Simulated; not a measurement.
# U6Si2, r2SCAN +U: a self-consistent calculation at fixed positions

Program: an electronic-structure code (development build), plane waves with its own PAW datasets. The cell matches entry 2106537 of the Crystallography Open Database, at 1.021 times its volume per atom.

## Input

Lengths are in Å, energies in eV and positions fractional. Keys for the starting density, mixing and convergence are left out.

```yaml
crystal:
  lattice:
    - [-3.03761981, 3.03761981, 4.37542121]
    - [3.03761981, -3.03761981, 4.37542121]
    - [3.03761981, 3.03761981, -4.37542121]
  atoms:
    - { symbol: U, position: [0.726, 0.226, 0.952], spin: 2.0 }
    - { symbol: U, position: [0.226, 0.274, 0.5], spin: -2.0 }
    - { symbol: U, position: [0.274, 0.774, 0.048], spin: 2.0 }
    - { symbol: U, position: [0.774, 0.726, 0.5], spin: -2.0 }
    - { symbol: U, position: [0.75, 0.25, 0.5], spin: 2.0 }
    - { symbol: U, position: [0.25, 0.75, 0.5], spin: -2.0 }
    - { symbol: Si, position: [0.25, 0.25, 0.0], spin: 0.0 }
    - { symbol: Si, position: [0.75, 0.75, 0.0], spin: 0.0 }
kpoints:
  mp_grid: { grid: [4, 4, 4], shift: [0.5, 0.5, 0.5] }
magnetization:
  spin_polarized: true
scf:
  occupations: { method: fermi_dirac, width: 0.016 }
hamiltonian:
  pseudopotentials: { kind: paw }
  xc: r2scan
  hubbard:
    projectors: all-electron-ortho-atomic
    sites: [{ species: U, l: f, u_eff: 6.19 }]
basis:
  ecutwfc: 500
```

## Result

- Free energy: -85856.5448 eV per cell, -10732.0681 eV per atom (its zero depends on the PAW datasets)
- Energy extrapolated to zero smearing: -85856.5426 eV per cell
- Valence electrons: 92
- k-points at the start of the run: 32 (the crystal's symmetry wasn't imposed)
- Spin: collinear
- Total spin moment of the cell: about -0.1 μB

Electrons near each atom are the smooth valence density's integral over a sphere (radii in Å: U 1.40, Si 1.40). The spheres may overlap, only waves up to 11 Å⁻¹ are summed, and the values aren't ionic charges. The spin moments are the program's own, from other spheres that don't overlap.

| Atom | Electrons | Spin moment, μB |
|---|---|---|
| U 1 | 11.44 | 2.68 |
| U 2 | 11.45 | -2.67 |
| U 3 | 11.45 | 2.65 |
| U 4 | 11.45 | -2.68 |
| U 5 | 11.45 | 2.68 |
| U 6 | 11.45 | -2.68 |
| Si 7 | 3.59 | -0.01 |
| Si 8 | 3.59 | 0.00 |

Long-wave Fourier components of the smooth valence density, as the integral over the cell of the density times exp(-iG·r), in electrons:

| h k l | d, Å | Re | Im |
|---|---|---|---|
| 1 1 -1 | 4.375 | 13.2 | 0.01 |
| 0 0 1 | 4.296 | -13.8 | 0.00 |
| 1 -1 0 | 4.296 | -13.8 | 0.00 |
| 2 0 -1 | 3.065 | 8.54 | -0.01 |
| 0 2 -1 | 3.065 | 8.55 | -0.01 |
| 1 1 0 | 3.065 | 8.54 | -0.01 |
| 1 1 -2 | 3.065 | 8.54 | -0.01 |
| 1 -1 1 | 3.038 | -7.91 | 0.01 |
| 1 -1 -1 | 3.038 | -7.91 | 0.01 |
| 2 1 -2 | 2.630 | -0.02 | -0.01 |
| 0 1 1 | 2.595 | 4.95 | 0.02 |
| 0 1 -2 | 2.595 | -4.95 | -0.01 |
| 1 0 1 | 2.595 | -4.94 | -0.04 |
| 1 0 -2 | 2.595 | 4.95 | 0.03 |

A later search on this cell and these settings reached a lower state, so the state above isn't the ground state. An open f shell has many self-consistent states, and a run often ends in a higher one.
